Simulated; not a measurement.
# B2LaNi2, a composed functional: a self-consistent calculation at fixed positions

Program: an electronic-structure code (development build), plane waves with its own PAW datasets. The cell is a known structure type with other elements put in, then strained and with its atoms displaced. It was generated, and needn't be a real material.

## Input

Lengths are in Å, energies in eV and positions fractional. Keys for the starting density, mixing and convergence are left out.

```yaml
crystal:
  lattice:
    - [-0.022122, 3.722188, -0.041402]
    - [3.740587, -0.022122, 0.058238]
    - [1.789237, 1.899793, -4.357452]
  atoms:
    - { symbol: B, position: [0.33645, 0.393659, 0.239236] }
    - { symbol: B, position: [0.642316, 0.624112, 0.744618] }
    - { symbol: La, position: [0.043819, 0.989803, 0.009356] }
    - { symbol: Ni, position: [0.753338, 0.22684, 0.509797] }
    - { symbol: Ni, position: [0.23514, 0.741606, 0.513107] }
kpoints:
  mp_grid: { grid: [5, 5, 4], shift: [0.0, 0.5, 0.5] }
magnetization:
  spin_polarized: false
scf:
  occupations: { method: fermi_dirac }
  lower_state_search: "off"
hamiltonian:
  pseudopotentials: { kind: paw }
  xc: { exchange: r2scan, correlation: pbe }
basis:
  ecutwfc: 500
```

## Result

- Free energy: -18267.0971 eV per cell, -3653.4194 eV per atom (its zero depends on the PAW datasets)
- Energy extrapolated to zero smearing: -18267.0349 eV per cell
- Valence electrons: 53
- k-points at the start of the run: 50
- Spin: not polarised

Electrons near each atom are the smooth valence density's integral over a sphere (radii in Å: B 1.15, La 1.40, Ni 1.38). The spheres may overlap, only waves up to 11 Å⁻¹ are summed, and the values aren't ionic charges.

| Atom | Electrons |
|---|---|
| B 1 | 2.81 |
| B 2 | 2.85 |
| La 3 | 8.49 |
| Ni 4 | 18.20 |
| Ni 5 | 18.17 |

Long-wave Fourier components of the smooth valence density, as its integral over the cell times exp(-iG·r), in electrons:

| h k l | d, Å | Re | Im |
|---|---|---|---|
| 0 0 1 | 4.363 | -24.5 | 1.86 |
| 0 1 0 | 3.477 | 3.86 | 0.61 |
| 1 0 1 | 3.451 | 0.59 | -1.97 |
| 0 1 1 | 3.398 | 1.04 | 0.00 |
| 1 0 0 | 3.396 | 4.52 | -1.44 |
| 1 -1 0 | 2.653 | -20.3 | 0.86 |
| 1 1 1 | 2.623 | -20.2 | -2.28 |
| 0 1 -1 | 2.332 | 2.49 | 0.01 |
| 1 0 2 | 2.317 | 3.78 | -0.81 |
| 1 -1 1 | 2.306 | 25.5 | -3.89 |
| 1 0 -1 | 2.268 | 1.73 | -0.60 |
| 0 1 2 | 2.262 | 4.71 | -0.14 |
| 1 1 0 | 2.254 | 24.6 | 2.67 |
| 1 1 2 | 2.242 | 25.1 | -0.80 |

This state isn't known to be the ground state.
